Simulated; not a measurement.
# Bi2O4Br2Sr2, BLYP: a self-consistent calculation at fixed positions

Program: an electronic-structure code (development build), plane waves with its own PAW datasets. The cell is strained, with displaced atoms. It was generated, and needn't be a real material. It carries a charge of -1 e.

## Input

Lengths are in Å, energies in eV and positions fractional. Keys for the starting density, mixing and convergence are left out.

```yaml
crystal:
  lattice:
    - [5.744612, -0.009156, 0.025802]
    - [2.882485, -6.415494, 0.031506]
    - [-0.025258, 0.016381, -5.666307]
  atoms:
    - { symbol: Bi, position: [0.078043, 0.846388, 0.755746] }
    - { symbol: Bi, position: [0.925113, 0.159354, 0.248506] }
    - { symbol: O, position: [0.247182, 0.999685, 0.001034] }
    - { symbol: O, position: [0.750537, 0.004642, 0.504714] }
    - { symbol: O, position: [0.74629, 0.999506, 0.002231] }
    - { symbol: O, position: [0.24977, 0.996228, 0.493724] }
    - { symbol: Br, position: [0.743031, 0.507446, 0.74868] }
    - { symbol: Br, position: [0.254806, 0.489182, 0.249152] }
    - { symbol: Sr, position: [0.395003, 0.211109, 0.751701] }
    - { symbol: Sr, position: [0.604128, 0.7871, 0.252163] }
kpoints:
  mp_grid: { grid: [4, 3, 3], shift: [0.0, 0.5, 0.5] }
magnetization:
  spin_polarized: false
scf:
  occupations: { method: fermi_dirac }
  lower_state_search: "off"
hamiltonian:
  pseudopotentials: { kind: paw }
  xc: blyp
total_charge: -1
basis:
  ecutwfc: 420
```

## Result

- Free energy: -39829.7301 eV per cell, -3982.9730 eV per atom (its zero depends on the PAW datasets)
- Energy extrapolated to zero smearing: -39829.6591 eV per cell
- Valence electrons: 89
- k-points at the start of the run: 19
- Spin: not polarised

Electrons near each atom are the smooth valence density's integral over a sphere (radii in Å: Bi 1.40, O 0.95, Br 1.40, Sr 1.40). The spheres may overlap, only waves up to 11 Å⁻¹ are summed, and the values aren't ionic charges.

| Atom | Electrons |
|---|---|
| Bi 1 | 12.87 |
| Bi 2 | 12.85 |
| O 3 | 5.72 |
| O 4 | 5.69 |
| O 5 | 5.70 |
| O 6 | 5.70 |
| Br 7 | 6.16 |
| Br 8 | 6.16 |
| Sr 9 | 8.16 |
| Sr 10 | 8.16 |

Long-wave Fourier components of the smooth valence density, as the integral over the cell of the density times exp(-iG·r), in electrons:

| h k l | d, Å | Re | Im |
|---|---|---|---|
| 0 1 0 | 6.411 | 29.1 | -0.35 |
| 0 0 1 | 5.666 | 0.50 | -0.18 |
| 1 1 0 | 5.248 | 8.97 | -0.64 |
| 1 0 0 | 5.236 | 8.58 | -0.22 |
| 0 1 -1 | 4.258 | 5.68 | -0.09 |
| 0 1 1 | 4.233 | -5.14 | 0.34 |
| 1 1 -1 | 3.871 | 9.04 | -0.08 |
| 1 0 -1 | 3.857 | -7.43 | -0.14 |
| 1 0 1 | 3.834 | 8.12 | -0.39 |
| 1 1 1 | 3.830 | -8.88 | 0.61 |
| 1 2 0 | 3.434 | 6.89 | 0.03 |
| 1 -1 0 | 3.424 | 6.43 | 0.00 |
| 0 2 0 | 3.205 | 10.0 | 0.27 |
| 1 2 -1 | 2.950 | 29.1 | -0.17 |

This state isn't known to be the ground state.
